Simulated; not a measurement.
# YbSbO6TmBa, r2SCAN: a self-consistent calculation at fixed positions

Program: an electronic-structure code (development build), plane waves with its own PAW datasets. The cell is a crystal's, with a point defect. It was generated, and needn't be a real material.

## Input

Lengths are in Å, energies in eV and positions fractional. Keys for the starting density, mixing and convergence are left out.

```yaml
crystal:
  lattice:
    - [-0.080816, 4.007037, 3.924011]
    - [3.816445, -0.007963, 3.851158]
    - [3.894399, 4.012139, -0.085917]
  atoms:
    - { symbol: Yb, position: [0.502374, 0.513599, 0.476459] }
    - { symbol: Sb, position: [0.986159, 0.994926, 0.003232] }
    - { symbol: O, position: [0.764006, 0.235113, 0.22921] }
    - { symbol: O, position: [0.236851, 0.762958, 0.231892] }
    - { symbol: O, position: [0.231176, 0.773782, 0.768735] }
    - { symbol: O, position: [0.784631, 0.221073, 0.760351] }
    - { symbol: O, position: [0.222517, 0.245841, 0.778159] }
    - { symbol: O, position: [0.759872, 0.765101, 0.239568] }
    - { symbol: Tm, position: [0.250637, 0.247966, 0.25077] }
    - { symbol: Ba, position: [0.758773, 0.741232, 0.742997] }
kpoints:
  mp_grid: { grid: [4, 4, 4], shift: [0.0, 0.5, 0.5] }
magnetization:
  spin_polarized: false
scf:
  occupations: { method: fermi_dirac, width: 0.041 }
  lower_state_search: standard
hamiltonian:
  pseudopotentials: { kind: paw }
  xc: r2scan
total_charge: -1
basis:
  ecutwfc: 500
```

## Result

- Free energy: -42594.8971 eV per cell, -4259.4897 eV per atom (its zero depends on the PAW datasets)
- Energy extrapolated to zero smearing: -42594.8374 eV per cell
- Valence electrons: 109
- k-points at the start of the run: 32
- Spin: not polarised

Electrons near each atom are the smooth valence density's integral over a sphere (radii in Å: Yb 1.40, Sb 1.40, O 0.95, Tm 1.40, Ba 1.40). The spheres may overlap, only waves up to 11 Å⁻¹ are summed, and the values aren't ionic charges.

| Atom | Electrons |
|---|---|
| Yb 1 | 23.04 |
| Sb 2 | 15.75 |
| O 3 | 5.98 |
| O 4 | 5.91 |
| O 5 | 5.97 |
| O 6 | 5.96 |
| O 7 | 5.88 |
| O 8 | 6.01 |
| Tm 9 | 20.98 |
| Ba 10 | 7.52 |

Long-wave Fourier components of the smooth valence density, as its integral over the cell times exp(-iG·r), in electrons:

| h k l | d, Å | Re | Im |
|---|---|---|---|
| 0 0 1 | 4.622 | -5.18 | -16.2 |
| 1 0 0 | 4.614 | -4.43 | -11.8 |
| 0 1 0 | 4.499 | -5.28 | -11.0 |
| 1 1 1 | 4.487 | -5.18 | 13.1 |
| 1 0 1 | 4.014 | 16.8 | 4.13 |
| 1 1 0 | 3.928 | 16.6 | -1.35 |
| 0 1 1 | 3.893 | 16.8 | 0.70 |
| 1 0 -1 | 2.823 | 34.2 | -3.83 |
| 0 1 -1 | 2.812 | 33.8 | -3.66 |
| 2 1 1 | 2.803 | 34.1 | 2.43 |
| 1 -1 0 | 2.796 | 34.2 | 2.40 |
| 1 1 2 | 2.793 | 33.8 | 2.91 |
| 1 2 1 | 2.711 | 33.2 | 2.35 |
| 1 0 2 | 2.420 | -6.60 | 8.24 |

This state isn't known to be the ground state.
